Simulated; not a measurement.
# OAg, r2SCAN: a self-consistent calculation at fixed positions

Program: an electronic-structure code (development build), plane waves with its own PAW datasets. The system is an isolated atom, molecule or cluster in a periodic box.

## Input

Lengths are in Å, energies in eV and positions fractional. Keys for the starting density, mixing and convergence are left out.

```yaml
crystal:
  lattice:
    - [10.298669, 0.0, 0.0]
    - [0.0, 11.469315, 0.0]
    - [0.0, 0.0, 13.74321]
  atoms:
    - { symbol: O, position: [0.151247, 0.59833, 0.980528] }
    - { symbol: Ag, position: [0.167736, 0.570417, 0.124531] }
kpoints:
  mp_grid: { grid: [1, 1, 1], shift: [0.0, 0.0, 0.0] }
magnetization:
  spin_polarized: false
scf:
  occupations: { method: fermi_dirac }
  lower_state_search: "off"
hamiltonian:
  pseudopotentials: { kind: paw }
  xc: r2scan
basis:
  ecutwfc: 500
```

## Result

- Free energy: -8165.6619 eV per cell, -4082.8309 eV per atom (its zero depends on the PAW datasets)
- Energy extrapolated to zero smearing: -8165.5460 eV per cell
- Valence electrons: 25
- k-points at the start of the run: 1
- Spin: not polarised

Electrons near each atom are the smooth valence density's integral over a sphere (radii in Å: O 0.95, Ag 1.40). The spheres may overlap, only waves up to 11 Å⁻¹ are summed, and the values aren't ionic charges.

| Atom | Electrons |
|---|---|
| O 1 | 5.32 |
| Ag 2 | 17.91 |

Long-wave Fourier components of the smooth valence density, as its integral over the cell times exp(-iG·r), in electrons:

| h k l | d, Å | Re | Im |
|---|---|---|---|
| 0 0 1 | 13.743 | 19.2 | -12.0 |
| 0 1 0 | 11.469 | -21.4 | 11.4 |
| 1 0 0 | 10.299 | 12.5 | -20.6 |
| 0 1 1 | 8.806 | -11.4 | 19.5 |
| 0 1 -1 | 8.806 | -21.2 | -1.70 |
| 1 0 1 | 8.241 | -0.43 | -21.4 |
| 1 0 -1 | 8.241 | 19.8 | -10.1 |
| 1 1 0 | 7.663 | -1.30 | 23.4 |
| 1 -1 0 | 7.663 | -19.9 | 11.9 |
| 0 0 2 | 6.872 | 5.97 | -15.7 |
| 1 1 1 | 6.693 | 10.3 | 18.8 |
| 1 1 -1 | 6.693 | -12.2 | 17.1 |
| 1 -1 1 | 6.693 | -8.85 | 18.0 |
| 1 -1 -1 | 6.693 | -22.1 | -0.27 |

This state isn't known to be the ground state.
